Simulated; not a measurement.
# In3La3Pt6, PBE +U: a self-consistent calculation at fixed positions

Program: an electronic-structure code (development build), plane waves with its own PAW datasets. The cell is a known structure type with other elements put in, then strained and with its atoms displaced. It was generated, and needn't be a real material.

## Input

Lengths are in Å, energies in eV and positions fractional. Keys for the starting density, mixing and convergence are left out.

```yaml
crystal:
  lattice:
    - [5.944826, -0.003308, 0.105064]
    - [-2.975278, 5.218011, -0.015945]
    - [0.150262, 0.060422, 8.738852]
  atoms:
    - { symbol: In, position: [0.487288, 0.014841, 0.50385] }
    - { symbol: In, position: [0.489418, 0.491623, 0.83938] }
    - { symbol: In, position: [0.008132, 0.515655, 0.17057] }
    - { symbol: La, position: [0.525693, 0.015198, 0.991534] }
    - { symbol: La, position: [0.487471, 0.49226, 0.324429] }
    - { symbol: La, position: [0.003561, 0.498453, 0.666504] }
    - { symbol: Pt, position: [0.146794, 0.315737, 0.998245] }
    - { symbol: Pt, position: [0.848381, 0.138742, 0.33149] }
    - { symbol: Pt, position: [0.703303, 0.849621, 0.671883] }
    - { symbol: Pt, position: [0.877032, 0.725232, 0.000811] }
    - { symbol: Pt, position: [0.168973, 0.857213, 0.332539] }
    - { symbol: Pt, position: [0.286599, 0.13937, 0.671527] }
kpoints:
  mp_grid: { grid: [4, 4, 2], shift: [0.0, 0.5, 0.0] }
magnetization:
  spin_polarized: false
scf:
  occupations: { method: fermi_dirac, width: 0.1496 }
  lower_state_search: "off"
hamiltonian:
  pseudopotentials: { kind: paw }
  xc: pbe
  hubbard:
    projectors: all-electron-ortho-atomic
    sites: [{ species: In, l: d, u_eff: 2.99 }]
basis:
  ecutwfc: 420
```

## Result

- Free energy: -110681.1789 eV per cell, -9223.4316 eV per atom (its zero depends on the PAW datasets)
- Energy extrapolated to zero smearing: -110680.9841 eV per cell
- Valence electrons: 180
- k-points at the start of the run: 16
- Spin: not polarised

Electrons near each atom are the smooth valence density's integral over a sphere (radii in Å: In 1.40, La 1.40, Pt 1.40). The spheres may overlap, only waves up to 11 Å⁻¹ are summed, and the values aren't ionic charges.

| Atom | Electrons |
|---|---|
| In 1 | 12.65 |
| In 2 | 12.53 |
| In 3 | 12.58 |
| La 4 | 8.14 |
| La 5 | 8.13 |
| La 6 | 8.13 |
| Pt 7 | 17.35 |
| Pt 8 | 17.09 |
| Pt 9 | 17.07 |
| Pt 10 | 17.07 |
| Pt 11 | 17.27 |
| Pt 12 | 17.27 |

Eigenvalues of the Hubbard occupation matrices (for one spin):

- In 1 4d: 0.99 1.00 1.00 1.00 1.00
- In 2 4d: 0.99 1.00 1.00 1.00 1.00
- In 3 4d: 0.99 1.00 1.00 1.00 1.00

Long-wave Fourier components of the smooth valence density, as its integral over the cell times exp(-iG·r), in electrons:

| h k l | d, Å | Re | Im |
|---|---|---|---|
| 0 0 1 | 8.734 | 1.77 | 0.64 |
| 0 1 0 | 5.216 | 11.3 | 0.35 |
| 1 -1 0 | 5.167 | 7.00 | 0.26 |
| 1 0 0 | 5.160 | 10.4 | -4.27 |
| 1 0 1 | 4.517 | 16.8 | -25.1 |
| 0 1 1 | 4.506 | -31.3 | 1.95 |
| 1 -1 1 | 4.493 | 15.5 | 30.4 |
| 0 1 -1 | 4.451 | -33.1 | 0.60 |
| 1 -1 -1 | 4.402 | 15.6 | -25.4 |
| 1 0 -1 | 4.372 | 17.8 | 26.4 |
| 0 0 2 | 4.367 | -2.33 | 1.29 |
| 1 0 2 | 3.396 | 0.38 | -6.27 |
| 1 -1 2 | 3.374 | -5.05 | 2.83 |
| 0 1 2 | 3.372 | 5.25 | -0.23 |

This state isn't known to be the ground state.
